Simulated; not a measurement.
# Tl3Au3Re3, HSE06: a self-consistent calculation at fixed positions

Program: an electronic-structure code (development build), plane waves with its own PAW datasets. The cell is a known structure type with other elements put in, at an estimated volume. It was generated, and needn't be a real material.

## Input

Lengths are in Å, energies in eV and positions fractional. Keys for the starting density, mixing and convergence are left out.

```yaml
crystal:
  lattice:
    - [3.711761, 6.428955, 0.0]
    - [-3.711761, 6.428955, 0.0]
    - [0.0, 0.0, 3.639112]
  atoms:
    - { symbol: Tl, position: [0.245, 0.755, 0.0] }
    - { symbol: Tl, position: [0.755, 0.0, 0.0] }
    - { symbol: Tl, position: [0.0, 0.245, 0.0] }
    - { symbol: Au, position: [0.0, 0.0, 0.5] }
    - { symbol: Au, position: [0.3333, 0.3334, 0.0] }
    - { symbol: Au, position: [0.6667, 0.6666, 0.0] }
    - { symbol: Re, position: [0.585, 0.415, 0.5] }
    - { symbol: Re, position: [0.415, 0.0, 0.5] }
    - { symbol: Re, position: [0.0, 0.585, 0.5] }
kpoints:
  mp_grid: { grid: [2, 2, 3], shift: [0, 0, 0] }
magnetization:
  spin_polarized: false
scf:
  occupations: { method: fermi_dirac, width: 0.1446 }
hamiltonian:
  pseudopotentials: { kind: paw }
  xc: hse06
basis:
  ecutwfc: 420
```

## Result

The hybrid ran on the mesh above. Its free energy and density were then corrected to a 3×3×5 mesh, by adding the change that a PBE run showed between the two meshes.

- Free energy: -106392.8325 eV per cell, -11821.4258 eV per atom (its zero depends on the PAW datasets)
- Valence electrons: 141
- k-points at the start of the run: 6
- Spin: not polarised

Electrons near each atom are the smooth valence density's integral over a sphere (radii in Å: Tl 1.40, Au 1.40, Re 1.40). The spheres may overlap, only waves up to 11 Å⁻¹ are summed, and the values aren't ionic charges.

| Atom | Electrons |
|---|---|
| Tl 1 | 11.50 |
| Tl 2 | 11.50 |
| Tl 3 | 11.50 |
| Au 4 | 18.39 |
| Au 5 | 17.98 |
| Au 6 | 17.98 |
| Re 7 | 13.18 |
| Re 8 | 13.18 |
| Re 9 | 13.18 |

Long-wave Fourier components of the smooth valence density, as its integral over the cell times exp(-iG·r), in electrons:

| h k l | d, Å | Re | Im |
|---|---|---|---|
| 0 1 0 | 6.429 | 2.34 | 0.00 |
| 1 0 0 | 6.429 | 2.36 | 0.00 |
| 1 1 0 | 6.429 | 2.36 | 0.00 |
| 1 -1 0 | 3.712 | 20.9 | -2.57 |
| 1 2 0 | 3.712 | 20.9 | -2.57 |
| 2 1 0 | 3.712 | 20.9 | 2.57 |
| 0 0 1 | 3.639 | 9.04 | 0.00 |
| 0 2 0 | 3.215 | 9.82 | 0.00 |
| 2 0 0 | 3.215 | 9.79 | 0.00 |
| 2 2 0 | 3.215 | 9.79 | 0.00 |
| 0 1 1 | 3.167 | -10.6 | 0.00 |
| 0 1 -1 | 3.167 | -10.6 | 0.00 |
| 1 0 1 | 3.167 | -10.6 | 0.00 |
| 1 0 -1 | 3.167 | -10.6 | 0.00 |

This state isn't known to be the ground state.
